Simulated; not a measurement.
# SrPb2Sb2, PBE: a self-consistent calculation at fixed positions

Program: an electronic-structure code (development build), plane waves with its own PAW datasets. The cell is a known structure type with other elements put in, then strained and with its atoms displaced. It was generated, and needn't be a real material.

## Input

Lengths are in Å, energies in eV and positions fractional. Keys for the starting density, mixing and convergence are left out.

```yaml
crystal:
  lattice:
    - [2.411308, 4.170972, -0.000929]
    - [-2.407627, 4.168847, -0.00214]
    - [0.002011, -0.002944, 7.995854]
  atoms:
    - { symbol: Sr, position: [0.983292, 0.026183, 0.9985] }
    - { symbol: Pb, position: [0.380109, 0.350044, 0.622427] }
    - { symbol: Pb, position: [0.711962, 0.66174, 0.361364] }
    - { symbol: Sb, position: [0.388929, 0.329027, 0.289378] }
    - { symbol: Sb, position: [0.640236, 0.635072, 0.7797] }
kpoints:
  mp_grid: { grid: [4, 4, 3], shift: [0.0, 0.0, 0.5] }
magnetization:
  spin_polarized: false
scf:
  occupations: { method: fermi_dirac }
  lower_state_search: "off"
hamiltonian:
  pseudopotentials: { kind: paw }
  xc: pbe
basis:
  ecutwfc: 420
```

## Result

- Free energy: -40325.3305 eV per cell, -8065.0661 eV per atom (its zero depends on the PAW datasets)
- Energy extrapolated to zero smearing: -40325.2914 eV per cell
- Valence electrons: 68
- k-points at the start of the run: 26
- Spin: not polarised

Electrons near each atom are the smooth valence density's integral over a sphere (radii in Å: Sr 1.40, Pb 1.40, Sb 1.40). The spheres may overlap, only waves up to 11 Å⁻¹ are summed, and the values aren't ionic charges.

| Atom | Electrons |
|---|---|
| Sr 1 | 8.03 |
| Pb 2 | 12.21 |
| Pb 3 | 12.15 |
| Sb 4 | 13.33 |
| Sb 5 | 13.27 |

Long-wave Fourier components of the smooth valence density, as its integral over the cell times exp(-iG·r), in electrons:

| h k l | d, Å | Re | Im |
|---|---|---|---|
| 0 0 1 | 7.996 | -9.31 | -0.56 |
| 1 0 0 | 4.174 | -18.9 | 4.95 |
| 0 1 0 | 4.171 | -17.4 | -2.04 |
| 1 1 0 | 4.170 | -5.83 | 2.21 |
| 0 0 2 | 3.998 | -15.0 | 9.14 |
| 1 0 1 | 3.700 | 9.11 | 0.89 |
| 1 0 -1 | 3.700 | 15.8 | 4.18 |
| 0 1 -1 | 3.699 | 17.9 | 5.01 |
| 1 1 -1 | 3.698 | 1.97 | -11.5 |
| 0 1 1 | 3.697 | 6.82 | 1.11 |
| 1 1 1 | 3.696 | 19.7 | -2.52 |
| 0 1 -2 | 2.887 | 24.3 | 2.21 |
| 1 0 2 | 2.887 | 3.74 | -3.65 |
| 1 0 -2 | 2.887 | 26.9 | -0.70 |

This state isn't known to be the ground state.
